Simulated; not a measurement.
# SLi2, a composed functional: a self-consistent calculation at fixed positions

Program: an electronic-structure code (development build), plane waves with its own PAW datasets. The cell is strained, with displaced atoms. It was generated, and needn't be a real material.

## Input

Lengths are in Å, energies in eV and positions fractional. Keys for the starting density, mixing and convergence are left out.

```yaml
crystal:
  lattice:
    - [-0.109137, 2.887124, 2.901542]
    - [2.705297, -0.066385, 2.858789]
    - [2.714092, 2.853166, -0.075179]
  atoms:
    - { symbol: S, position: [0.031343, 0.013045, 0.01337] }
    - { symbol: Li, position: [0.242771, 0.253854, 0.20019] }
    - { symbol: Li, position: [0.765012, 0.788503, 0.707372] }
kpoints:
  mp_grid: { grid: [5, 5, 5], shift: [0.5, 0.0, 0.5] }
magnetization:
  spin_polarized: false
scf:
  occupations: { method: cold, width: 0.0583 }
  lower_state_search: "off"
hamiltonian:
  pseudopotentials: { kind: paw }
  xc: { exchange: rpw86, correlation: lyp }
basis:
  ecutwfc: 420
```

## Result

- Free energy: -1333.8920 eV per cell, -444.6307 eV per atom (its zero depends on the PAW datasets)
- Energy extrapolated to zero smearing: -1333.8920 eV per cell
- Valence electrons: 12
- k-points at the start of the run: 63
- Spin: not polarised

Electrons near each atom are the smooth valence density's integral over a sphere (radii in Å: S 1.32, Li 1.40). The spheres may overlap, only waves up to 11 Å⁻¹ are summed, and the values aren't ionic charges.

| Atom | Electrons |
|---|---|
| S 1 | 5.48 |
| Li 2 | 3.11 |
| Li 3 | 2.89 |

Long-wave Fourier components of the smooth valence density, as its integral over the cell times exp(-iG·r), in electrons:

| h k l | d, Å | Re | Im |
|---|---|---|---|
| 1 0 0 | 3.375 | 3.54 | -0.67 |
| 0 0 1 | 3.319 | 3.32 | -0.27 |
| 0 1 0 | 3.305 | 3.63 | -0.32 |
| 1 1 1 | 3.204 | 2.08 | -1.24 |
| 1 1 0 | 2.916 | -1.06 | -0.16 |
| 1 0 1 | 2.902 | -1.04 | -1.71 |
| 0 1 1 | 2.761 | -1.21 | -0.96 |
| 0 1 -1 | 2.070 | 3.71 | -1.25 |
| 1 0 -1 | 2.048 | 3.78 | -1.04 |
| 2 1 1 | 2.044 | 3.61 | -0.15 |
| 1 -1 0 | 2.037 | 3.90 | 0.23 |
| 1 1 2 | 1.966 | 3.24 | 0.88 |
| 1 2 1 | 1.964 | 3.43 | -0.32 |
| 2 1 0 | 1.770 | -0.39 | -0.03 |

This state isn't known to be the ground state.
